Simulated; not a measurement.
# Mn2Se4Cs4, BLYP: a self-consistent calculation at fixed positions

Program: an electronic-structure code (development build), plane waves with its own PAW datasets. The cell matches entry 1539896 of the Crystallography Open Database, at 0.984 times its volume per atom.

## Input

Lengths are in Å, energies in eV and positions fractional. Keys for the starting density, mixing and convergence are left out.

```yaml
crystal:
  lattice:
    - [0.0, 0.0, 6.648482]
    - [7.548673, 0.0, 0.0]
    - [3.774336, 7.123444, -3.324241]
  atoms:
    - { symbol: Mn, position: [0.25, 0.0, 0.0] }
    - { symbol: Mn, position: [0.75, 0.0, 0.0] }
    - { symbol: Se, position: [0.90209, 0.27841, 0.80418] }
    - { symbol: Se, position: [0.09791, 0.72159, 0.19582] }
    - { symbol: Se, position: [0.59791, 0.08259, 0.19582] }
    - { symbol: Se, position: [0.40209, 0.91741, 0.80418] }
    - { symbol: Cs, position: [0.14886, 0.19093, 0.29772] }
    - { symbol: Cs, position: [0.85114, 0.80907, 0.70228] }
    - { symbol: Cs, position: [0.35114, 0.48865, 0.70228] }
    - { symbol: Cs, position: [0.64886, 0.51135, 0.29772] }
kpoints:
  mp_grid: { grid: [3, 3, 3], shift: [0.0, 0.0, 0.5] }
magnetization:
  spin_polarized: false
scf:
  occupations: { method: fermi_dirac }
  lower_state_search: "off"
hamiltonian:
  pseudopotentials: { kind: paw }
  xc: blyp
basis:
  ecutwfc: 420
```

## Result

- Free energy: -52496.5731 eV per cell, -5249.6573 eV per atom (its zero depends on the PAW datasets)
- Energy extrapolated to zero smearing: -52496.3169 eV per cell
- Valence electrons: 130
- k-points at the start of the run: 8
- Spin: not polarised

Electrons near each atom are the smooth valence density's integral over a sphere (radii in Å: Mn 1.40, Se 1.40, Cs 1.40). The spheres may overlap, only waves up to 11 Å⁻¹ are summed, and the values aren't ionic charges.

| Atom | Electrons |
|---|---|
| Mn 1 | 14.23 |
| Mn 2 | 14.23 |
| Se 3 | 15.04 |
| Se 4 | 15.04 |
| Se 5 | 15.04 |
| Se 6 | 15.04 |
| Cs 7 | 6.70 |
| Cs 8 | 6.70 |
| Cs 9 | 6.70 |
| Cs 10 | 6.70 |

Long-wave Fourier components of the smooth valence density, as its integral over the cell times exp(-iG·r), in electrons:

| h k l | d, Å | Re | Im |
|---|---|---|---|
| 0 0 1 | 7.123 | 39.4 | 0.00 |
| 0 1 0 | 6.670 | 39.2 | 0.00 |
| 0 1 1 | 6.670 | 39.2 | 0.00 |
| 1 1 -1 | 4.087 | -28.7 | 0.00 |
| 1 -1 0 | 4.087 | -28.7 | 0.00 |
| 1 1 1 | 4.087 | 28.7 | 0.00 |
| 1 -1 -2 | 4.087 | 28.7 | 0.00 |
| 0 1 -1 | 4.020 | 27.4 | 0.00 |
| 0 1 2 | 4.020 | 27.4 | 0.00 |
| 0 2 1 | 3.774 | -16.2 | 0.00 |
| 0 0 2 | 3.562 | -28.3 | 0.00 |
| 0 2 0 | 3.335 | 13.7 | 0.00 |
| 0 2 2 | 3.335 | 13.7 | 0.00 |
| 2 0 -1 | 3.324 | 39.0 | 0.00 |

This state isn't known to be the ground state.
